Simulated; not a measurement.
# Ag2Sb2Ba2, r2SCAN: a self-consistent calculation at fixed positions

Program: an electronic-structure code (development build), plane waves with its own PAW datasets. The cell matches entry 1509224 of the Crystallography Open Database, at 1.033 times its volume per atom.

## Input

Lengths are in Å, energies in eV and positions fractional. Keys for the starting density, mixing and convergence are left out.

```yaml
crystal:
  lattice:
    - [2.445108, 4.235047, 0.0]
    - [-2.445108, 4.235047, 0.0]
    - [0.0, 0.0, 9.277965]
  atoms:
    - { symbol: Ag, position: [0.0, 0.0, 0.0] }
    - { symbol: Ag, position: [0.0, 0.0, 0.5] }
    - { symbol: Sb, position: [0.3333, 0.3334, 0.75] }
    - { symbol: Sb, position: [0.6666, 0.6667, 0.25] }
    - { symbol: Ba, position: [0.3333, 0.3334, 0.25] }
    - { symbol: Ba, position: [0.6666, 0.6667, 0.75] }
kpoints:
  mp_grid: { grid: [4, 4, 2], shift: [0.0, 0.0, 0.0] }
magnetization:
  spin_polarized: false
scf:
  occupations: { method: fermi_dirac }
  lower_state_search: "off"
hamiltonian:
  pseudopotentials: { kind: paw }
  xc: r2scan
basis:
  ecutwfc: 500
```

## Result

- Free energy: -40132.5600 eV per cell, -6688.7600 eV per atom (its zero depends on the PAW datasets)
- Energy extrapolated to zero smearing: -40132.5160 eV per cell
- Valence electrons: 88
- k-points at the start of the run: 14
- Spin: not polarised

Electrons near each atom are the smooth valence density's integral over a sphere (radii in Å: Ag 1.40, Sb 1.40, Ba 1.40). The spheres may overlap, only waves up to 11 Å⁻¹ are summed, and the values aren't ionic charges.

| Atom | Electrons |
|---|---|
| Ag 1 | 17.88 |
| Ag 2 | 17.88 |
| Sb 3 | 13.31 |
| Sb 4 | 13.31 |
| Ba 5 | 7.59 |
| Ba 6 | 7.59 |

Long-wave Fourier components of the smooth valence density, as its integral over the cell times exp(-iG·r), in electrons:

| h k l | d, Å | Re | Im |
|---|---|---|---|
| 0 0 2 | 4.639 | -4.23 | 0.00 |
| 0 1 0 | 4.235 | 13.9 | 0.01 |
| 1 0 0 | 4.235 | 13.9 | -0.01 |
| 1 1 0 | 4.235 | 13.9 | 0.00 |
| 0 1 1 | 3.853 | 9.95 | 0.00 |
| 0 1 -1 | 3.853 | -9.95 | 0.00 |
| 1 0 1 | 3.853 | 9.95 | 0.00 |
| 1 0 -1 | 3.853 | -9.95 | 0.00 |
| 1 1 1 | 3.853 | -9.95 | 0.00 |
| 1 1 -1 | 3.853 | 9.95 | 0.00 |
| 0 1 2 | 3.128 | 38.9 | 0.00 |
| 0 1 -2 | 3.128 | 38.9 | 0.00 |
| 1 0 2 | 3.128 | 38.9 | 0.00 |
| 1 0 -2 | 3.128 | 38.9 | 0.00 |

This state isn't known to be the ground state.
